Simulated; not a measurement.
# Sr2CuScO2, a composed functional: a self-consistent calculation at fixed positions

Program: an electronic-structure code (development build), plane waves with its own PAW datasets. The cell is a known structure type with other elements put in, then strained and with its atoms displaced. It was generated, and needn't be a real material.

## Input

Lengths are in Å, energies in eV and positions fractional. Keys for the starting density, mixing and convergence are left out.

```yaml
crystal:
  lattice:
    - [1.944436, 3.3708, 9.5e-05]
    - [-1.94179, 3.369272, -3.0e-05]
    - [-1.942376, 1.122666, 9.183452]
  atoms:
    - { symbol: Sr, position: [0.770873, 0.525087, 0.233191], spin: 0.0 }
    - { symbol: Sr, position: [0.271994, 0.505358, 0.749351], spin: 0.0 }
    - { symbol: Cu, position: [0.520089, 0.983719, 0.511888], spin: 1.0 }
    - { symbol: Sc, position: [0.991363, 0.99592, 0.99203], spin: 0.0 }
    - { symbol: O, position: [0.429748, 0.184394, 0.316751], spin: 0.0 }
    - { symbol: O, position: [0.55673, 0.84156, 0.694104], spin: 0.0 }
kpoints:
  mp_grid: { grid: [3, 3, 1], shift: [0, 0, 0] }
magnetization:
  spin_polarized: true
scf:
  occupations: { method: fermi_dirac }
hamiltonian:
  pseudopotentials: { kind: paw }
  xc:
    exchange: pbe
    correlation: pbe
    exx: [{ coeff: 0.19, omega: 0.495 }, { coeff: 0.101 }]
basis:
  ecutwfc: 420
```

## Result

The hybrid ran on the mesh above. Its free energy and density were then corrected to a 5×6×2 mesh, by adding the change that a PBE run showed between the two meshes.

- Free energy: -16986.9709 eV per cell, -2831.1618 eV per atom (its zero depends on the PAW datasets)
- Valence electrons: 62
- k-points at the start of the run: 5
- Spin: collinear
- Total spin moment of the cell: about -1.6 μB

Electrons near each atom are the smooth valence density's integral over a sphere (radii in Å: Sr 1.40, Cu 1.40, Sc 1.40, O 0.95). The spheres may overlap, only waves up to 11 Å⁻¹ are summed, and the values aren't ionic charges. The spin moments are the program's own, from other spheres that don't overlap.

| Atom | Electrons | Spin moment, μB |
|---|---|---|
| Sr 1 | 8.24 | -0.03 |
| Sr 2 | 8.39 | -0.02 |
| Cu 3 | 19.61 | 0.00 |
| Sc 4 | 9.48 | -0.93 |
| O 5 | 5.73 | -0.02 |
| O 6 | 5.86 | -0.02 |

Long-wave Fourier components of the smooth valence density, as its integral over the cell times exp(-iG·r), in electrons:

| h k l | d, Å | Re | Im |
|---|---|---|---|
| 0 0 1 | 9.184 | -11.6 | 2.06 |
| 0 0 2 | 4.592 | 3.65 | -2.60 |
| 1 1 0 | 3.345 | -16.7 | 1.39 |
| 1 0 0 | 3.343 | -17.4 | 1.84 |
| 0 1 1 | 3.341 | -18.0 | 1.15 |
| 1 1 1 | 3.273 | 19.8 | 0.57 |
| 1 0 -1 | 3.271 | 18.4 | 1.66 |
| 0 1 0 | 3.269 | 16.0 | 2.29 |
| 0 0 3 | 3.061 | -0.74 | 3.11 |
| 1 1 -1 | 3.027 | 27.1 | -1.65 |
| 1 0 1 | 3.026 | 29.7 | -3.02 |
| 0 1 2 | 3.024 | 32.7 | -0.18 |
| 1 1 2 | 2.875 | -7.40 | 3.49 |
| 1 0 -2 | 2.873 | -5.60 | -0.04 |

This state isn't known to be the ground state.
